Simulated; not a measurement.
# Pb2W2O8, r2SCAN: a self-consistent calculation at fixed positions

Program: an electronic-structure code (development build), plane waves with its own PAW datasets. The cell is disordered. It was generated, and needn't be a real material.

## Input

Lengths are in Å, energies in eV and positions fractional. Keys for the starting density, mixing and convergence are left out.

```yaml
crystal:
  lattice:
    - [5.817696, 0.160549, -0.212066]
    - [0.234086, 7.016826, -0.422209]
    - [-0.32267, 0.120585, 4.881698]
  atoms:
    - { symbol: Pb, position: [0.963033, 0.675442, 0.495984] }
    - { symbol: Pb, position: [0.509196, 0.675421, 0.112942] }
    - { symbol: W, position: [0.186653, 0.036459, 0.268276] }
    - { symbol: W, position: [0.268761, 0.334297, 0.791867] }
    - { symbol: O, position: [0.4334, 0.785544, 0.609599] }
    - { symbol: O, position: [0.718411, 0.229081, 0.745411] }
    - { symbol: O, position: [0.847809, 0.30647, 0.132012] }
    - { symbol: O, position: [0.010082, 0.003706, 0.743786] }
    - { symbol: O, position: [0.594617, 0.12321, 0.0991] }
    - { symbol: O, position: [0.910729, 0.554447, 0.973839] }
    - { symbol: O, position: [0.469456, 0.346865, 0.319284] }
    - { symbol: O, position: [0.805906, 0.901487, 0.996614] }
kpoints:
  mp_grid: { grid: [3, 3, 4], shift: [0.0, 0.5, 0.0] }
magnetization:
  spin_polarized: false
scf:
  occupations: { method: fermi_dirac }
  lower_state_search: "off"
hamiltonian:
  pseudopotentials: { kind: paw }
  xc: r2scan
basis:
  ecutwfc: 500
```

## Result

- Free energy: -49149.0412 eV per cell, -4095.7534 eV per atom (its zero depends on the PAW datasets)
- Energy extrapolated to zero smearing: -49148.8633 eV per cell
- Valence electrons: 104
- k-points at the start of the run: 19
- Spin: not polarised

Electrons near each atom are the smooth valence density's integral over a sphere (radii in Å: Pb 1.40, W 1.40, O 0.95). The spheres may overlap, only waves up to 11 Å⁻¹ are summed, and the values aren't ionic charges.

| Atom | Electrons |
|---|---|
| Pb 1 | 11.79 |
| Pb 2 | 11.81 |
| W 3 | 11.57 |
| W 4 | 11.58 |
| O 5 | 5.39 |
| O 6 | 5.19 |
| O 7 | 5.21 |
| O 8 | 5.32 |
| O 9 | 5.22 |
| O 10 | 5.39 |
| O 11 | 5.32 |
| O 12 | 5.30 |

Long-wave Fourier components of the smooth valence density, as the integral over the cell of the density times exp(-iG·r), in electrons:

| h k l | d, Å | Re | Im |
|---|---|---|---|
| 0 1 0 | 7.016 | 0.55 | -0.46 |
| 1 0 0 | 5.783 | 1.80 | -0.87 |
| 0 0 1 | 4.866 | 10.6 | -4.06 |
| 1 1 0 | 4.599 | -0.13 | 0.06 |
| 1 -1 0 | 4.338 | 8.91 | -5.75 |
| 0 1 -1 | 4.059 | -3.74 | -4.13 |
| 0 1 1 | 3.941 | 3.53 | -9.89 |
| 1 0 -1 | 3.920 | -7.42 | 3.24 |
| 1 0 1 | 3.554 | -5.30 | 18.0 |
| 1 1 -1 | 3.522 | 11.6 | 0.28 |
| 0 2 0 | 3.508 | -10.7 | -5.23 |
| 1 -1 -1 | 3.331 | 10.4 | 11.9 |
| 1 1 1 | 3.188 | -11.6 | -6.73 |
| 1 -1 1 | 3.153 | -7.18 | 12.1 |

This state isn't known to be the ground state.
